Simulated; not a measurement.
# Sr4BP, PBE: a self-consistent calculation at fixed positions

Program: an electronic-structure code (development build), plane waves with its own PAW datasets. The cell is a known structure type with other elements put in, at an estimated volume. It was generated, and needn't be a real material.

## Input

Lengths are in Å, energies in eV and positions fractional. Keys for the starting density, mixing and convergence are left out.

```yaml
crystal:
  lattice:
    - [0.0, 5.966221, 0.0]
    - [6.363969, 0.0, 0.0]
    - [3.181985, 2.983111, -5.136632]
  atoms:
    - { symbol: Sr, position: [0.405, 0.315, 0.77] }
    - { symbol: Sr, position: [0.825, 0.915, 0.77] }
    - { symbol: Sr, position: [0.595, 0.085, 0.23] }
    - { symbol: Sr, position: [0.175, 0.685, 0.23] }
    - { symbol: B, position: [0.5, 0.0, 0.0] }
    - { symbol: P, position: [0.0, 0.0, 0.0] }
kpoints:
  mp_grid: { grid: [4, 4, 4], shift: [0.0, 0.0, 0.0] }
magnetization:
  spin_polarized: false
scf:
  occupations: { method: methfessel_paxton, width: 0.0101 }
  lower_state_search: "off"
hamiltonian:
  pseudopotentials: { kind: paw }
  xc: pbe
basis:
  ecutwfc: 420
```

## Result

- Free energy: -15080.3694 eV per cell, -2513.3949 eV per atom (its zero depends on the PAW datasets)
- Energy extrapolated to zero smearing: -15080.3694 eV per cell
- Valence electrons: 48
- k-points at the start of the run: 18
- Spin: not polarised

Electrons near each atom are the smooth valence density's integral over a sphere (radii in Å: Sr 1.40, B 1.15, P 1.39). The spheres may overlap, only waves up to 11 Å⁻¹ are summed, and the values aren't ionic charges.

| Atom | Electrons |
|---|---|
| Sr 1 | 8.45 |
| Sr 2 | 8.45 |
| Sr 3 | 8.45 |
| Sr 4 | 8.45 |
| B 5 | 3.22 |
| P 6 | 4.96 |

Long-wave Fourier components of the smooth valence density, as its integral over the cell times exp(-iG·r), in electrons:

| h k l | d, Å | Re | Im |
|---|---|---|---|
| 0 1 0 | 5.410 | 13.7 | 0.00 |
| 0 1 1 | 5.410 | 13.7 | 0.00 |
| 1 0 0 | 5.159 | -4.25 | 0.00 |
| 1 0 1 | 5.159 | -4.25 | 0.00 |
| 0 0 1 | 5.137 | 10.2 | 0.00 |
| 1 1 1 | 4.353 | -1.12 | 0.00 |
| 1 -1 0 | 4.353 | -1.12 | 0.00 |
| 1 1 0 | 3.321 | 0.24 | 19.0 |
| 1 1 2 | 3.321 | 0.24 | -19.0 |
| 1 -1 1 | 3.321 | 0.24 | 19.0 |
| 1 -1 -1 | 3.321 | 0.24 | -19.0 |
| 0 2 1 | 3.182 | -12.6 | 0.00 |
| 0 1 -1 | 3.016 | 0.30 | 0.00 |
| 0 1 2 | 3.016 | 0.30 | 0.00 |

This state isn't known to be the ground state.
